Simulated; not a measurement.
# LiBeF6, r2SCAN: a self-consistent calculation at fixed positions

Program: an electronic-structure code (development build), plane waves with its own PAW datasets. The cell is a known structure type with other elements put in, at an estimated volume. It was generated, and needn't be a real material.

## Input

Lengths are in Å, energies in eV and positions fractional. Keys for the starting density, mixing and convergence are left out.

```yaml
crystal:
  lattice:
    - [4.79384, 0.0, 0.0]
    - [-2.39692, 4.151589, 0.0]
    - [0.0, -2.767723, 4.314854]
  atoms:
    - { symbol: Li, position: [0.5, 0.0, 0.5] }
    - { symbol: Be, position: [0.0, 0.0, 0.0] }
    - { symbol: F, position: [0.399, 0.214, 0.24] }
    - { symbol: F, position: [0.026, 0.425, 0.24] }
    - { symbol: F, position: [0.815, 0.841, 0.24] }
    - { symbol: F, position: [0.601, 0.786, 0.76] }
    - { symbol: F, position: [0.974, 0.575, 0.76] }
    - { symbol: F, position: [0.185, 0.159, 0.76] }
kpoints:
  mp_grid: { grid: [5, 5, 4], shift: [0.0, 0.0, 0.5] }
magnetization:
  spin_polarized: false
scf:
  occupations: { method: methfessel_paxton, width: 0.0865 }
  lower_state_search: "off"
hamiltonian:
  pseudopotentials: { kind: paw }
  xc: r2scan
basis:
  ecutwfc: 500
```

## Result

- Free energy: -5151.8592 eV per cell, -643.9824 eV per atom (its zero depends on the PAW datasets)
- Energy extrapolated to zero smearing: -5151.8576 eV per cell
- Valence electrons: 47
- k-points at the start of the run: 50
- Spin: not polarised

Electrons near each atom are the smooth valence density's integral over a sphere (radii in Å: Li 1.40, Be 1.31, F 0.96). The spheres may overlap, only waves up to 11 Å⁻¹ are summed, and the values aren't ionic charges.

| Atom | Electrons |
|---|---|
| Li 1 | 2.63 |
| Be 2 | 3.65 |
| F 3 | 6.53 |
| F 4 | 6.53 |
| F 5 | 6.53 |
| F 6 | 6.53 |
| F 7 | 6.53 |
| F 8 | 6.53 |

Long-wave Fourier components of the smooth valence density, as its integral over the cell times exp(-iG·r), in electrons:

| h k l | d, Å | Re | Im |
|---|---|---|---|
| 0 0 1 | 4.315 | 1.06 | 0.00 |
| 0 1 -1 | 3.953 | 5.71 | 0.00 |
| 1 0 0 | 3.953 | 5.70 | 0.00 |
| 1 -1 0 | 3.953 | 5.70 | 0.00 |
| 1 0 -1 | 3.494 | 1.06 | 0.00 |
| 1 -1 1 | 3.494 | 1.06 | 0.00 |
| 0 1 0 | 3.494 | 1.06 | 0.00 |
| 0 1 -2 | 2.552 | 3.91 | 0.00 |
| 1 0 1 | 2.552 | 3.91 | 0.00 |
| 1 -1 -1 | 2.552 | 3.91 | 0.00 |
| 1 1 -1 | 2.397 | -10.5 | 0.00 |
| 1 -2 1 | 2.397 | -10.5 | 0.00 |
| 2 -1 0 | 2.397 | -10.5 | 0.00 |
| 1 0 -2 | 2.197 | -6.59 | 0.00 |

This state isn't known to be the ground state.
